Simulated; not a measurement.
# Ir2Ag2Se2, r2SCAN with spin-orbit coupling: a self-consistent calculation at fixed positions

Program: an electronic-structure code (development build), plane waves with its own PAW datasets. The cell is a known structure type with other elements put in, at an estimated volume. It was generated, and needn't be a real material.

## Input

Lengths are in Å, energies in eV and positions fractional. Keys for the starting density, mixing and convergence are left out.

```yaml
crystal:
  lattice:
    - [4.132313, 0.0, 0.0]
    - [0.0, 4.09708, 0.0]
    - [0.0, 0.0, 6.351984]
  atoms:
    - { symbol: Ir, position: [0.25, 0.75, 0.105], spin: 1, spin_axis: [0.0, 0.0, 1.0] }
    - { symbol: Ir, position: [0.75, 0.25, 0.895], spin: 1, spin_axis: [0.0, 0.0, 1.0] }
    - { symbol: Ag, position: [0.25, 0.25, 0.449] }
    - { symbol: Ag, position: [0.75, 0.75, 0.551] }
    - { symbol: Se, position: [0.25, 0.25, 0.873] }
    - { symbol: Se, position: [0.75, 0.75, 0.127] }
kpoints:
  mp_grid: { grid: [4, 5, 3], shift: [0.0, 0.0, 0.5] }
magnetization:
  noncollinear: true
  spin_orbit: true
scf:
  occupations: { method: fermi_dirac }
hamiltonian:
  pseudopotentials: { kind: paw_fr }
  xc: r2scan
basis:
  ecutwfc: 500
```

## Result

- Free energy: -49982.8110 eV per cell, -8330.4685 eV per atom (its zero depends on the PAW datasets)
- Energy extrapolated to zero smearing: -49982.7763 eV per cell
- Valence electrons: 104
- k-points at the start of the run: 18
- Spin: spinor wavefunctions, with every site's spin moment under 0.01 μB

Electrons near each atom are the smooth valence density's integral over a sphere (radii in Å: Ir 1.40, Ag 1.40, Se 1.40). The spheres may overlap, only waves up to 11 Å⁻¹ are summed, and the values aren't ionic charges.

| Atom | Electrons |
|---|---|
| Ir 1 | 16.89 |
| Ir 2 | 16.89 |
| Ag 3 | 17.98 |
| Ag 4 | 17.98 |
| Se 5 | 16.40 |
| Se 6 | 16.40 |

Long-wave Fourier components of the smooth valence density, as its integral over the cell times exp(-iG·r), in electrons:

| h k l | d, Å | Re | Im |
|---|---|---|---|
| 0 0 1 | 6.352 | 11.2 | 0.00 |
| 1 0 1 | 3.464 | -5.85 | 0.00 |
| 1 0 -1 | 3.464 | 5.85 | 0.00 |
| 0 1 1 | 3.443 | 21.9 | 0.00 |
| 0 1 -1 | 3.443 | -21.9 | 0.00 |
| 0 0 2 | 3.176 | 25.7 | 0.00 |
| 1 1 0 | 2.909 | -26.4 | 0.00 |
| 1 -1 0 | 2.909 | 26.4 | 0.00 |
| 1 1 1 | 2.645 | 21.7 | 0.00 |
| 1 1 -1 | 2.645 | 21.7 | 0.00 |
| 1 -1 1 | 2.645 | -21.7 | 0.00 |
| 1 -1 -1 | 2.645 | -21.7 | 0.00 |
| 1 0 2 | 2.518 | 16.3 | 0.00 |
| 1 0 -2 | 2.518 | -16.3 | 0.00 |

This state isn't known to be the ground state.
